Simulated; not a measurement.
# Se2Au2O6, PBE: a self-consistent calculation at fixed positions

Program: an electronic-structure code (development build), plane waves with its own PAW datasets. The cell is a known structure type with other elements put in, then strained and with its atoms displaced. It was generated, and needn't be a real material.

## Input

Lengths are in Å, energies in eV and positions fractional. Keys for the starting density, mixing and convergence are left out.

```yaml
crystal:
  lattice:
    - [3.985349, 0.00982, 0.032289]
    - [0.016206, 6.722616, 0.021666]
    - [-0.648533, 0.018762, 5.980503]
  atoms:
    - { symbol: Se, position: [0.558113, 0.248301, 0.331448] }
    - { symbol: Se, position: [0.434697, 0.750175, 0.675535] }
    - { symbol: Au, position: [0.012418, 0.001085, 0.007845] }
    - { symbol: Au, position: [0.998907, 0.498894, 0.004353] }
    - { symbol: O, position: [0.296767, 0.037908, 0.28459] }
    - { symbol: O, position: [0.694345, 0.540409, 0.713617] }
    - { symbol: O, position: [0.696058, 0.962002, 0.717667] }
    - { symbol: O, position: [0.300477, 0.459117, 0.291706] }
    - { symbol: O, position: [0.699895, 0.246866, 0.057588] }
    - { symbol: O, position: [0.295808, 0.753807, 0.937833] }
kpoints:
  mp_grid: { grid: [5, 3, 3], shift: [0.5, 0.5, 0.0] }
magnetization:
  spin_polarized: false
scf:
  occupations: { method: fermi_dirac }
  lower_state_search: "off"
hamiltonian:
  pseudopotentials: { kind: paw }
  xc: pbe
basis:
  ecutwfc: 420
```

## Result

- Free energy: -40629.4647 eV per cell, -4062.9465 eV per atom (its zero depends on the PAW datasets)
- Energy extrapolated to zero smearing: -40629.3848 eV per cell
- Valence electrons: 106
- k-points at the start of the run: 23
- Spin: not polarised

Electrons near each atom are the smooth valence density's integral over a sphere (radii in Å: Se 1.40, Au 1.40, O 0.95). The spheres may overlap, only waves up to 11 Å⁻¹ are summed, and the values aren't ionic charges.

| Atom | Electrons |
|---|---|
| Se 1 | 16.13 |
| Se 2 | 16.33 |
| Au 3 | 18.12 |
| Au 4 | 18.02 |
| O 5 | 5.74 |
| O 6 | 5.71 |
| O 7 | 5.68 |
| O 8 | 5.71 |
| O 9 | 5.70 |
| O 10 | 5.77 |

Long-wave Fourier components of the smooth valence density, as its integral over the cell times exp(-iG·r), in electrons:

| h k l | d, Å | Re | Im |
|---|---|---|---|
| 0 1 0 | 6.722 | 0.45 | -0.24 |
| 0 0 1 | 5.986 | 25.1 | -0.74 |
| 0 1 1 | 4.485 | -31.1 | -0.16 |
| 0 1 -1 | 4.456 | 31.9 | 0.73 |
| 1 0 0 | 3.966 | -4.09 | -1.66 |
| 1 0 -1 | 3.469 | 41.3 | 0.78 |
| 1 1 0 | 3.424 | 13.2 | -1.02 |
| 1 -1 0 | 3.407 | -13.4 | -1.15 |
| 0 2 0 | 3.361 | 10.1 | -0.14 |
| 1 0 1 | 3.164 | 26.3 | -1.90 |
| 1 1 -1 | 3.084 | -15.1 | -2.04 |
| 1 -1 -1 | 3.082 | 14.9 | 0.26 |
| 0 0 2 | 2.993 | 2.22 | -0.72 |
| 0 2 1 | 2.939 | 21.0 | -1.07 |

This state isn't known to be the ground state.
